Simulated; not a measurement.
# Zn2W2O8, PBE: a self-consistent calculation at fixed positions

Program: an electronic-structure code (development build), plane waves with its own PAW datasets. The cell is disordered. It was generated, and needn't be a real material.

## Input

Lengths are in Å, energies in eV and positions fractional. Keys for the starting density, mixing and convergence are left out.

```yaml
crystal:
  lattice:
    - [5.273415, 1.728177, 0.161303]
    - [-0.027797, 5.196284, -0.485379]
    - [0.721412, 0.270581, 5.292684]
  atoms:
    - { symbol: Zn, position: [0.225213, 0.83584, 0.916213] }
    - { symbol: Zn, position: [0.54189, 0.108538, 0.762868] }
    - { symbol: W, position: [0.501594, 0.453239, 0.225199] }
    - { symbol: W, position: [0.187495, 0.064707, 0.43317] }
    - { symbol: O, position: [0.006297, 0.694196, 0.329075] }
    - { symbol: O, position: [0.934864, 0.802577, 0.683501] }
    - { symbol: O, position: [0.594397, 0.515619, 0.741366] }
    - { symbol: O, position: [0.998577, 0.455868, 0.774549] }
    - { symbol: O, position: [0.675829, 0.730861, 0.496171] }
    - { symbol: O, position: [0.160007, 0.28698, 0.025301] }
    - { symbol: O, position: [0.85153, 0.008729, 0.193712] }
    - { symbol: O, position: [0.879759, 0.181043, 0.892004] }
kpoints:
  mp_grid: { grid: [4, 4, 4], shift: [0.0, 0.0, 0.5] }
magnetization:
  spin_polarized: false
scf:
  occupations: { method: fermi_dirac }
  lower_state_search: "off"
hamiltonian:
  pseudopotentials: { kind: paw }
  xc: pbe
basis:
  ecutwfc: 420
```

## Result

- Free energy: -31914.8971 eV per cell, -2659.5748 eV per atom (its zero depends on the PAW datasets)
- Energy extrapolated to zero smearing: -31914.7254 eV per cell
- Valence electrons: 100
- k-points at the start of the run: 32
- Spin: not polarised

Electrons near each atom are the smooth valence density's integral over a sphere (radii in Å: Zn 1.40, W 1.40, O 0.95). The spheres may overlap, only waves up to 11 Å⁻¹ are summed, and the values aren't ionic charges.

| Atom | Electrons |
|---|---|
| Zn 1 | 11.26 |
| Zn 2 | 11.20 |
| W 3 | 11.71 |
| W 4 | 11.76 |
| O 5 | 5.33 |
| O 6 | 5.41 |
| O 7 | 5.39 |
| O 8 | 5.32 |
| O 9 | 5.35 |
| O 10 | 5.39 |
| O 11 | 5.39 |
| O 12 | 5.42 |

Long-wave Fourier components of the smooth valence density, as its integral over the cell times exp(-iG·r), in electrons:

| h k l | d, Å | Re | Im |
|---|---|---|---|
| 0 0 1 | 5.241 | 3.39 | 8.57 |
| 1 0 0 | 5.191 | 3.58 | -4.35 |
| 0 1 0 | 4.950 | 7.96 | -0.83 |
| 1 1 0 | 4.325 | 8.54 | 0.03 |
| 1 0 1 | 4.110 | -3.71 | -6.38 |
| 0 1 -1 | 3.795 | -2.04 | -13.0 |
| 1 1 1 | 3.465 | 13.5 | -5.48 |
| 0 1 1 | 3.430 | -0.73 | -3.12 |
| 1 0 -1 | 3.374 | 6.09 | -4.14 |
| 1 1 -1 | 3.221 | 10.1 | 9.53 |
| 1 -1 0 | 3.125 | 7.44 | -12.1 |
| 1 -1 1 | 2.927 | -8.24 | -10.4 |
| 2 1 0 | 2.670 | -15.6 | -3.13 |
| 0 0 2 | 2.621 | -12.7 | 12.0 |

This state isn't known to be the ground state.
